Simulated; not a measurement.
# NaMnIn2F11, r2SCAN: a self-consistent calculation at fixed positions

Program: an electronic-structure code (development build), plane waves with its own PAW datasets. The cell is a known structure type with other elements put in, then strained and with its atoms displaced. It was generated, and needn't be a real material.

## Input

Lengths are in Å, energies in eV and positions fractional. Keys for the starting density, mixing and convergence are left out.

```yaml
crystal:
  lattice:
    - [4.658531, 3.523185, -0.103625]
    - [4.553887, -3.382151, -0.091816]
    - [3.612274, 0.065165, -7.022032]
  atoms:
    - { symbol: Na, position: [0.986123, 0.981013, 0.999912] }
    - { symbol: Mn, position: [0.984504, 0.004391, 0.493413] }
    - { symbol: In, position: [0.509962, 0.496651, 0.756143] }
    - { symbol: In, position: [0.488858, 0.511139, 0.240864] }
    - { symbol: F, position: [0.492488, 0.522528, 0.486589] }
    - { symbol: F, position: [0.338057, 0.644483, 0.996218] }
    - { symbol: F, position: [0.64426, 0.330337, 0.002321] }
    - { symbol: F, position: [0.254621, 0.237844, 0.350153] }
    - { symbol: F, position: [0.746108, 0.729504, 0.656246] }
    - { symbol: F, position: [0.238219, 0.264607, 0.891737] }
    - { symbol: F, position: [0.741295, 0.733638, 0.09692] }
    - { symbol: F, position: [0.201267, 0.802016, 0.700217] }
    - { symbol: F, position: [0.197877, 0.772043, 0.295382] }
    - { symbol: F, position: [0.769426, 0.209173, 0.315466] }
    - { symbol: F, position: [0.830588, 0.210345, 0.68222] }
kpoints:
  mp_grid: { grid: [4, 4, 3], shift: [0.5, 0.0, 0.0] }
magnetization:
  spin_polarized: false
scf:
  occupations: { method: fermi_dirac }
  lower_state_search: "off"
hamiltonian:
  pseudopotentials: { kind: paw }
  xc: r2scan
basis:
  ecutwfc: 500
```

## Result

- Free energy: -25525.3922 eV per cell, -1701.6928 eV per atom (its zero depends on the PAW datasets)
- Energy extrapolated to zero smearing: -25525.1285 eV per cell
- Valence electrons: 127
- k-points at the start of the run: 24
- Spin: not polarised

Electrons near each atom are the smooth valence density's integral over a sphere (radii in Å: Na 1.40, Mn 1.40, In 1.40, F 0.96). The spheres may overlap, only waves up to 11 Å⁻¹ are summed, and the values aren't ionic charges.

| Atom | Electrons |
|---|---|
| Na 1 | 8.44 |
| Mn 2 | 13.93 |
| In 3 | 11.70 |
| In 4 | 11.96 |
| F 5 | 6.80 |
| F 6 | 6.71 |
| F 7 | 6.70 |
| F 8 | 6.69 |
| F 9 | 6.75 |
| F 10 | 6.68 |
| F 11 | 6.77 |
| F 12 | 6.65 |
| F 13 | 6.73 |
| F 14 | 6.68 |
| F 15 | 6.68 |

Long-wave Fourier components of the smooth valence density, as its integral over the cell times exp(-iG·r), in electrons:

| h k l | d, Å | Re | Im |
|---|---|---|---|
| 0 0 1 | 6.944 | -3.55 | -0.60 |
| 1 0 0 | 5.322 | -6.32 | 0.84 |
| 0 1 0 | 5.189 | -9.08 | 1.46 |
| 1 0 1 | 5.062 | -12.2 | 1.16 |
| 0 1 1 | 4.935 | -11.0 | 1.68 |
| 1 1 1 | 4.572 | -5.43 | 1.46 |
| 1 1 0 | 4.050 | 54.8 | 1.17 |
| 1 0 -1 | 3.699 | -5.15 | -3.64 |
| 0 1 -1 | 3.659 | -6.69 | 1.63 |
| 1 1 2 | 3.622 | -1.89 | 4.24 |
| 0 0 2 | 3.472 | 0.73 | 1.68 |
| 1 -1 0 | 3.451 | 39.3 | 2.33 |
| 1 0 2 | 3.446 | 38.0 | 2.61 |
| 0 1 2 | 3.401 | 39.0 | -0.38 |

This state isn't known to be the ground state.
